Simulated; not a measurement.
# HoBaFe2O5, PBE: a self-consistent calculation at fixed positions

Program: an electronic-structure code (development build), plane waves with its own PAW datasets. The cell is strained, with displaced atoms. It was generated, and needn't be a real material.

## Input

Lengths are in Å, energies in eV and positions fractional. Keys for the starting density, mixing and convergence are left out.

```yaml
crystal:
  lattice:
    - [3.907564, 0.070568, 0.075827]
    - [0.070312, 3.726686, 0.053896]
    - [0.145798, 0.104008, 7.428962]
  atoms:
    - { symbol: Ho, position: [0.995996, 0.035554, 0.51065] }
    - { symbol: Ba, position: [0.01208, 0.977536, 0.978304] }
    - { symbol: Fe, position: [0.48551, 0.502692, 0.273181] }
    - { symbol: Fe, position: [0.485879, 0.506818, 0.728351] }
    - { symbol: O, position: [0.567514, 0.509731, 0.00788] }
    - { symbol: O, position: [0.491779, 0.005039, 0.335983] }
    - { symbol: O, position: [0.448502, 0.026321, 0.679953] }
    - { symbol: O, position: [0.992998, 0.475035, 0.319886] }
    - { symbol: O, position: [0.042391, 0.56144, 0.682029] }
kpoints:
  mp_grid: { grid: [5, 5, 3], shift: [0.5, 0.5, 0.5] }
magnetization:
  spin_polarized: false
scf:
  occupations: { method: fermi_dirac }
  lower_state_search: "off"
hamiltonian:
  pseudopotentials: { kind: paw }
  xc: pbe
basis:
  ecutwfc: 420
```

## Result

- Free energy: -29068.4838 eV per cell, -3229.8315 eV per atom (its zero depends on the PAW datasets)
- Energy extrapolated to zero smearing: -29068.0858 eV per cell
- Valence electrons: 93
- k-points at the start of the run: 38
- Spin: not polarised

Electrons near each atom are the smooth valence density's integral over a sphere (radii in Å: Ho 1.40, Ba 1.40, Fe 1.40, O 0.95). The spheres may overlap, only waves up to 11 Å⁻¹ are summed, and the values aren't ionic charges.

| Atom | Electrons |
|---|---|
| Ho 1 | 19.31 |
| Ba 2 | 7.47 |
| Fe 3 | 16.33 |
| Fe 4 | 16.59 |
| O 5 | 5.64 |
| O 6 | 5.69 |
| O 7 | 5.75 |
| O 8 | 5.69 |
| O 9 | 5.76 |

Long-wave Fourier components of the smooth valence density, as its integral over the cell times exp(-iG·r), in electrons:

| h k l | d, Å | Re | Im |
|---|---|---|---|
| 0 0 1 | 7.423 | -19.7 | 2.42 |
| 1 0 0 | 3.903 | -9.24 | -3.19 |
| 0 1 0 | 3.724 | -10.0 | -1.56 |
| 0 0 2 | 3.711 | -11.2 | -0.38 |
| 1 0 1 | 3.510 | -8.46 | 4.47 |
| 1 0 -1 | 3.402 | -13.7 | 1.20 |
| 0 1 1 | 3.366 | -14.1 | 6.14 |
| 0 1 -1 | 3.292 | -10.2 | 1.84 |
| 1 1 0 | 2.744 | 24.7 | -2.02 |
| 1 0 2 | 2.743 | 29.8 | 4.11 |
| 0 1 2 | 2.665 | 32.3 | -3.29 |
| 1 -1 0 | 2.647 | 23.5 | 1.24 |
| 1 0 -2 | 2.640 | 31.8 | 6.39 |
| 1 1 1 | 2.614 | -4.12 | 1.70 |

This state isn't known to be the ground state.
